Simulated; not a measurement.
# O12Nd2Nb2Ba4, PBE: a self-consistent calculation at fixed positions

Program: an electronic-structure code (development build), plane waves with its own PAW datasets. The cell is strained, with displaced atoms. It was generated, and needn't be a real material.

## Input

Lengths are in Å, energies in eV and positions fractional. Keys for the starting density, mixing and convergence are left out.

```yaml
crystal:
  lattice:
    - [-0.274091, 5.814499, 8.662373]
    - [2.896379, -3.104377, 4.38028]
    - [3.110432, 3.07419, -4.539986]
  atoms:
    - { symbol: O, position: [0.144573, 0.084989, 0.330271] }
    - { symbol: O, position: [0.649914, 0.591402, 0.833479] }
    - { symbol: O, position: [0.124973, 0.628766, 0.928581] }
    - { symbol: O, position: [0.619282, 0.135898, 0.432007] }
    - { symbol: O, position: [0.348181, 0.379364, 0.141043] }
    - { symbol: O, position: [0.846896, 0.889088, 0.649417] }
    - { symbol: O, position: [0.375841, 0.867668, 0.566369] }
    - { symbol: O, position: [0.885442, 0.361661, 0.090528] }
    - { symbol: Nd, position: [0.001902, 0.499081, 0.499795] }
    - { symbol: Nd, position: [0.497844, 0.00377, 0.996561] }
    - { symbol: O, position: [0.14124, 0.652877, 0.391269] }
    - { symbol: O, position: [0.641449, 0.182946, 0.924432] }
    - { symbol: O, position: [0.360292, 0.808199, 0.087856] }
    - { symbol: O, position: [0.862656, 0.303224, 0.582273] }
    - { symbol: Nb, position: [0.249758, 0.761759, 0.256768] }
    - { symbol: Nb, position: [0.749709, 0.251845, 0.758336] }
    - { symbol: Ba, position: [0.380438, 0.378767, 0.630723] }
    - { symbol: Ba, position: [0.881493, 0.872469, 0.147407] }
    - { symbol: Ba, position: [0.12935, 0.154472, 0.890812] }
    - { symbol: Ba, position: [0.621015, 0.643965, 0.38745] }
kpoints:
  mp_grid: { grid: [2, 4, 4], shift: [0.5, 0.0, 0.0] }
magnetization:
  spin_polarized: false
scf:
  occupations: { method: fermi_dirac }
  lower_state_search: "off"
hamiltonian:
  pseudopotentials: { kind: paw }
  xc: pbe
basis:
  ecutwfc: 420
```

## Result

- Free energy: -54399.6093 eV per cell, -2719.9805 eV per atom (its zero depends on the PAW datasets)
- Energy extrapolated to zero smearing: -54398.9620 eV per cell
- Valence electrons: 166
- k-points at the start of the run: 16
- Spin: not polarised

Electrons near each atom are the smooth valence density's integral over a sphere (radii in Å: O 0.95, Nd 1.40, Nb 1.40, Ba 1.40). The spheres may overlap, only waves up to 11 Å⁻¹ are summed, and the values aren't ionic charges.

| Atom | Electrons |
|---|---|
| O 1 | 5.78 |
| O 2 | 5.74 |
| O 3 | 5.74 |
| O 4 | 5.73 |
| O 5 | 5.70 |
| O 6 | 5.71 |
| O 7 | 5.79 |
| O 8 | 5.72 |
| Nd 9 | 11.66 |
| Nd 10 | 11.65 |
| O 11 | 5.68 |
| O 12 | 5.68 |
| O 13 | 5.70 |
| O 14 | 5.67 |
| Nb 15 | 12.61 |
| Nb 16 | 12.23 |
| Ba 17 | 7.36 |
| Ba 18 | 7.37 |
| Ba 19 | 7.38 |
| Ba 20 | 7.37 |

Long-wave Fourier components of the smooth valence density, as its integral over the cell times exp(-iG·r), in electrons:

| h k l | d, Å | Re | Im |
|---|---|---|---|
| 1 0 0 | 9.707 | 0.02 | -1.00 |
| 1 1 -1 | 5.348 | 0.16 | 0.83 |
| 0 0 1 | 5.208 | 0.11 | -2.04 |
| 0 1 0 | 5.110 | -0.39 | -1.36 |
| 1 0 -1 | 5.084 | 11.9 | 0.82 |
| 0 1 -1 | 5.050 | -8.34 | -0.91 |
| 2 0 0 | 4.853 | -7.93 | -0.21 |
| 1 1 0 | 4.831 | 7.58 | 0.26 |
| 2 1 -1 | 4.388 | 34.0 | 0.94 |
| 1 -1 0 | 4.265 | -35.5 | 1.20 |
| 1 0 1 | 4.215 | -35.1 | -4.74 |
| 2 0 -1 | 4.025 | -0.82 | -0.07 |
| 1 -1 1 | 3.932 | -0.71 | 0.13 |
| 2 1 0 | 3.818 | -1.10 | 1.13 |

This state isn't known to be the ground state.
